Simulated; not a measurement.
# Na2O8V2Ca2, BLYP: a self-consistent calculation at fixed positions

Program: an electronic-structure code (development build), plane waves with its own PAW datasets. The cell is strained, with displaced atoms. It was generated, and needn't be a real material.

## Input

Lengths are in Å, energies in eV and positions fractional. Keys for the starting density, mixing and convergence are left out.

```yaml
crystal:
  lattice:
    - [2.82470154, 4.57621028, 0.11563455]
    - [3.03107472, -4.70687985, -0.10690402]
    - [-0.01061369, -0.17129819, -7.02627173]
  atoms:
    - { symbol: Na, position: [0.52344583, 0.53583121, 0.99600296] }
    - { symbol: Na, position: [0.49617657, 0.50637681, 0.48838835] }
    - { symbol: O, position: [0.25186607, 0.74615397, 0.44036212] }
    - { symbol: O, position: [0.76016605, 0.25931857, 0.93990027] }
    - { symbol: O, position: [0.7509187, 0.23224525, 0.54998169] }
    - { symbol: O, position: [0.24332909, 0.71721765, 0.06373042] }
    - { symbol: O, position: [0.69710278, 0.79892837, 0.74035587] }
    - { symbol: O, position: [0.28564473, 0.18901675, 0.23959867] }
    - { symbol: O, position: [0.81244368, 0.71346922, 0.23699029] }
    - { symbol: O, position: [0.16370225, 0.26674345, 0.73974481] }
    - { symbol: V, position: [0.85540683, 0.16070699, 0.74381469] }
    - { symbol: V, position: [0.15484043, 0.88229465, 0.27167187] }
    - { symbol: Ca, position: [0.20371462, 0.86595545, 0.74833286] }
    - { symbol: Ca, position: [0.81502646, 0.15537628, 0.24611653] }
kpoints:
  mp_grid: { grid: [4, 4, 3], shift: [0.5, 0.5, 0.5] }
magnetization:
  spin_polarized: false
scf:
  occupations: { method: fermi_dirac }
  lower_state_search: "off"
hamiltonian:
  pseudopotentials: { kind: paw }
  xc: blyp
basis:
  ecutwfc: 420
```

## Result

- Free energy: -17030.3768 eV per cell, -1216.4555 eV per atom (its zero depends on the PAW datasets)
- Energy extrapolated to zero smearing: -17030.3768 eV per cell
- Valence electrons: 112
- k-points at the start of the run: 24
- Spin: not polarised

Electrons near each atom are the smooth valence density's integral over a sphere (radii in Å: Na 1.40, O 0.95, V 1.40, Ca 1.40). The spheres may overlap, only waves up to 11 Å⁻¹ are summed, and the values aren't ionic charges.

| Atom | Electrons |
|---|---|
| Na 1 | 8.52 |
| Na 2 | 8.41 |
| O 3 | 5.87 |
| O 4 | 5.76 |
| O 5 | 5.92 |
| O 6 | 5.60 |
| O 7 | 5.67 |
| O 8 | 5.89 |
| O 9 | 5.75 |
| O 10 | 6.00 |
| V 11 | 16.35 |
| V 12 | 15.75 |
| Ca 13 | 8.46 |
| Ca 14 | 8.51 |

Long-wave Fourier components of the smooth valence density, as its integral over the cell times exp(-iG·r), in electrons:

| h k l | d, Å | Re | Im |
|---|---|---|---|
| 0 0 1 | 7.020 | -1.77 | -0.72 |
| 0 1 0 | 5.051 | 8.32 | -0.24 |
| 1 0 0 | 4.851 | 4.44 | 0.59 |
| 1 -1 0 | 4.634 | -1.60 | 2.59 |
| 0 1 1 | 4.144 | 9.10 | 0.71 |
| 0 1 -1 | 4.057 | -14.5 | 0.70 |
| 1 0 -1 | 4.046 | 10.8 | 1.89 |
| 1 -1 -1 | 3.957 | 19.4 | 2.39 |
| 1 0 1 | 3.938 | -11.3 | 2.50 |
| 1 -1 1 | 3.784 | -18.2 | -1.41 |
| 0 0 2 | 3.510 | -21.0 | 0.25 |
| 1 1 0 | 2.926 | 39.5 | -7.46 |
| 0 1 2 | 2.913 | -33.4 | 2.88 |
| 1 0 -2 | 2.884 | -29.1 | 2.29 |

This state isn't known to be the ground state.
